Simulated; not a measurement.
# ICs2F6Sb, a composed functional: a self-consistent calculation at fixed positions

Program: an electronic-structure code (development build), plane waves with its own PAW datasets. The cell is a known structure type with other elements put in, at an estimated volume, with no exact symmetry. It was generated, and needn't be a real material.

## Input

Lengths are in Å, energies in eV and positions fractional. Keys for the starting density, mixing and convergence are left out.

```yaml
crystal:
  lattice:
    - [0.01810374, 4.92168125, 4.94661287]
    - [4.99368779, 0.01899932, 4.9457173]
    - [5.0104656, 4.93756349, 0.0022215]
  atoms:
    - { symbol: I, position: [0.499449, 0.505279, 0.494923] }
    - { symbol: Cs, position: [0.254061, 0.269013, 0.239843] }
    - { symbol: Cs, position: [0.723227, 0.761616, 0.753789] }
    - { symbol: F, position: [0.768035, 0.24147, 0.214503] }
    - { symbol: F, position: [0.248122, 0.781773, 0.22187] }
    - { symbol: F, position: [0.228933, 0.766435, 0.767451] }
    - { symbol: F, position: [0.772578, 0.254711, 0.743521] }
    - { symbol: F, position: [0.246412, 0.22868, 0.763599] }
    - { symbol: F, position: [0.771424, 0.780313, 0.220562] }
    - { symbol: Sb, position: [0.993714, 0.0074, 0.989979] }
kpoints:
  mp_grid: { grid: [3, 3, 3], shift: [0.0, 0.0, 0.5] }
magnetization:
  spin_polarized: false
scf:
  occupations: { method: fermi_dirac, width: 0.0131 }
  lower_state_search: "off"
hamiltonian:
  pseudopotentials: { kind: paw }
  xc:
    exchange: { pbe: { weight: 1.0, kappa: 0.489, mu: 0.2209 } }
    correlation: { pbe: { weight: 1.0, beta: 0.069 } }
basis:
  ecutwfc: 420
```

## Result

- Free energy: -30135.9169 eV per cell, -3013.5917 eV per atom (its zero depends on the PAW datasets)
- Energy extrapolated to zero smearing: -30135.9143 eV per cell
- Valence electrons: 92
- k-points at the start of the run: 14
- Spin: not polarised

Electrons near each atom are the smooth valence density's integral over a sphere (radii in Å: I 1.40, Cs 1.40, F 0.96, Sb 1.40). The spheres may overlap, only waves up to 11 Å⁻¹ are summed, and the values aren't ionic charges.

| Atom | Electrons |
|---|---|
| I 1 | 14.84 |
| Cs 2 | 6.65 |
| Cs 3 | 6.66 |
| F 4 | 6.61 |
| F 5 | 6.59 |
| F 6 | 6.60 |
| F 7 | 6.60 |
| F 8 | 6.60 |
| F 9 | 6.61 |
| Sb 10 | 12.68 |

Long-wave Fourier components of the smooth valence density, as its integral over the cell times exp(-iG·r), in electrons:

| h k l | d, Å | Re | Im |
|---|---|---|---|
| 1 1 1 | 5.734 | 2.68 | 0.56 |
| 0 0 1 | 5.730 | 3.36 | 0.64 |
| 1 0 0 | 5.706 | 0.38 | 0.20 |
| 0 1 0 | 5.705 | 1.94 | -0.28 |
| 0 1 1 | 4.993 | 27.2 | 0.86 |
| 1 1 0 | 4.945 | 27.1 | -1.69 |
| 1 0 1 | 4.920 | 26.9 | 0.83 |
| 1 1 2 | 3.517 | 17.7 | 0.29 |
| 1 2 1 | 3.514 | 17.4 | -2.72 |
| 1 0 -1 | 3.513 | 17.6 | -0.47 |
| 1 -1 0 | 3.492 | 17.2 | 1.22 |
| 2 1 1 | 3.489 | 17.3 | 4.72 |
| 0 1 -1 | 3.487 | 17.7 | -0.20 |
| 1 2 2 | 3.010 | -3.65 | 0.30 |

This state isn't known to be the ground state.
